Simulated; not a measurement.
# Ce3Tl, PBE +U: a self-consistent calculation at fixed positions

Program: an electronic-structure code (development build), plane waves with its own PAW datasets. The cell matches entry 1524611 of the Crystallography Open Database, at 0.991 times its volume per atom.

## Input

Lengths are in Å, energies in eV and positions fractional. Keys for the starting density, mixing and convergence are left out.

```yaml
crystal:
  lattice:
    - [4.99600014, 0.0, 0.0]
    - [0.0, 4.99600014, 0.0]
    - [0.0, 0.0, 4.99600014]
  atoms:
    - { symbol: Ce, position: [0.0, 0.5, 0.5] }
    - { symbol: Ce, position: [0.5, 0.0, 0.5] }
    - { symbol: Ce, position: [0.5, 0.5, 0.0] }
    - { symbol: Tl, position: [0.0, 0.0, 0.0] }
kpoints:
  mp_grid: { grid: [4, 4, 4], shift: [0.0, 0.0, 0.0] }
magnetization:
  spin_polarized: true
scf:
  occupations: { method: fermi_dirac }
hamiltonian:
  pseudopotentials: { kind: paw }
  xc: pbe
  hubbard:
    projectors: all-electron-ortho-atomic
    sites: [{ species: Ce, l: f, u_eff: 6.4 }]
basis:
  ecutwfc: 420
```

## Result

- Free energy: -31169.6024 eV per cell, -7792.4006 eV per atom (its zero depends on the PAW datasets)
- Energy extrapolated to zero smearing: -31169.5311 eV per cell
- Valence electrons: 49
- k-points at the start of the run: 10
- Spin: collinear
- Total spin moment of the cell: about 4.3 μB

Electrons near each atom are the smooth valence density's integral over a sphere (radii in Å: Ce 1.40, Tl 1.40). The spheres may overlap, only waves up to 11 Å⁻¹ are summed, and the values aren't ionic charges. The spin moments are the program's own, from other spheres that don't overlap.

| Atom | Electrons | Spin moment, μB |
|---|---|---|
| Ce 1 | 9.40 | 1.26 |
| Ce 2 | 9.40 | 1.26 |
| Ce 3 | 9.40 | 1.26 |
| Tl 4 | 11.38 | -0.01 |

Long-wave Fourier components of the smooth valence density, as its integral over the cell times exp(-iG·r), in electrons:

| h k l | d, Å | Re | Im |
|---|---|---|---|
| 0 0 1 | 4.996 | 1.98 | 0.00 |
| 0 1 0 | 4.996 | 1.98 | 0.00 |
| 1 0 0 | 4.996 | 1.98 | 0.00 |
| 0 1 1 | 3.533 | 2.36 | 0.00 |
| 0 1 -1 | 3.533 | 2.36 | 0.00 |
| 1 0 1 | 3.533 | 2.36 | 0.00 |
| 1 0 -1 | 3.533 | 2.36 | 0.00 |
| 1 1 0 | 3.533 | 2.36 | 0.00 |
| 1 -1 0 | 3.533 | 2.36 | 0.00 |
| 1 1 1 | 2.884 | 19.3 | 0.00 |
| 1 1 -1 | 2.884 | 19.3 | 0.00 |
| 1 -1 1 | 2.884 | 19.3 | 0.00 |
| 1 -1 -1 | 2.884 | 19.3 | 0.00 |
| 0 0 2 | 2.498 | 14.9 | 0.00 |

This state isn't known to be the ground state. An open f shell has many self-consistent states, and a run often ends in a higher one.
